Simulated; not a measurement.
# S8Cu2K2Eu4, a composed functional: a self-consistent calculation at fixed positions

Program: an electronic-structure code (development build), plane waves with its own PAW datasets. The cell is a slab in vacuum. It was generated, and needn't be a real material.

## Input

Lengths are in Å, energies in eV and positions fractional. Keys for the starting density, mixing and convergence are left out.

```yaml
crystal:
  lattice:
    - [4.16891, 0.0, 0.0]
    - [0.155646, -13.159119, 0.0]
    - [0.0, 0.0, 16.584725]
  atoms:
    - { symbol: S, position: [0.449329, 0.760473, 0.025562] }
    - { symbol: S, position: [0.010053, 0.238335, 0.346654] }
    - { symbol: S, position: [0.482956, 0.99027, 0.391576] }
    - { symbol: S, position: [0.503203, 0.501025, 0.394528] }
    - { symbol: S, position: [0.492884, 0.382805, 0.1532] }
    - { symbol: S, position: [0.981162, 0.89057, 0.198223] }
    - { symbol: S, position: [0.035189, 0.619141, 0.174825] }
    - { symbol: S, position: [0.495049, 0.10995, 0.180205] }
    - { symbol: Cu, position: [0.92096, 0.743392, 0.114583] }
    - { symbol: Cu, position: [0.470607, 0.244557, 0.259668] }
    - { symbol: K, position: [0.443715, 0.766033, 0.3004] }
    - { symbol: K, position: [0.954024, 0.254761, 0.058604] }
    - { symbol: Eu, position: [0.530188, 0.935533, 0.099656] }
    - { symbol: Eu, position: [0.974554, 0.439298, 0.254882] }
    - { symbol: Eu, position: [0.952215, 0.063145, 0.289911] }
    - { symbol: Eu, position: [0.490955, 0.5738, 0.078755] }
kpoints:
  mp_grid: { grid: [4, 2, 1], shift: [0.5, 0.0, 0.0] }
magnetization:
  spin_polarized: false
scf:
  occupations: { method: fermi_dirac }
  lower_state_search: "off"
hamiltonian:
  pseudopotentials: { kind: paw }
  xc:
    exchange: { pbe: { weight: 1.0, kappa: 1.199, mu: 0.2108 } }
    correlation: lyp
basis:
  ecutwfc: 420
```

## Result

- Free energy: -58571.9717 eV per cell, -3660.7482 eV per atom (its zero depends on the PAW datasets)
- Energy extrapolated to zero smearing: -58570.9952 eV per cell
- Valence electrons: 172
- k-points at the start of the run: 4
- Spin: not polarised

Electrons near each atom are the smooth valence density's integral over a sphere (radii in Å: S 1.32, Cu 1.40, K 1.40, Eu 1.40). The spheres may overlap, only waves up to 11 Å⁻¹ are summed, and the values aren't ionic charges.

| Atom | Electrons |
|---|---|
| S 1 | 5.39 |
| S 2 | 5.29 |
| S 3 | 5.15 |
| S 4 | 4.97 |
| S 5 | 5.44 |
| S 6 | 5.49 |
| S 7 | 5.79 |
| S 8 | 5.49 |
| Cu 9 | 18.98 |
| Cu 10 | 18.55 |
| K 11 | 7.82 |
| K 12 | 7.82 |
| Eu 13 | 14.88 |
| Eu 14 | 14.67 |
| Eu 15 | 14.82 |
| Eu 16 | 14.89 |

Long-wave Fourier components of the smooth valence density, as its integral over the cell times exp(-iG·r), in electrons:

| h k l | d, Å | Re | Im |
|---|---|---|---|
| 0 0 1 | 16.585 | 45.0 | -127 |
| 0 1 0 | 13.159 | 2.00 | 1.85 |
| 0 1 1 | 10.308 | -15.1 | 22.1 |
| 0 1 -1 | 10.308 | 3.59 | 29.2 |
| 0 0 2 | 8.292 | -39.0 | -38.9 |
| 0 1 2 | 7.016 | 24.4 | 36.6 |
| 0 1 -2 | 7.016 | -34.5 | 22.9 |
| 0 2 0 | 6.580 | -8.02 | -1.61 |
| 0 2 1 | 6.116 | -13.5 | 5.04 |
| 0 2 -1 | 6.116 | -13.0 | -4.62 |
| 0 0 3 | 5.528 | 4.67 | -11.7 |
| 0 2 2 | 5.154 | 4.50 | 7.21 |
| 0 2 -2 | 5.154 | -0.71 | -11.6 |
| 0 1 3 | 5.097 | 44.0 | -13.0 |

This state isn't known to be the ground state.
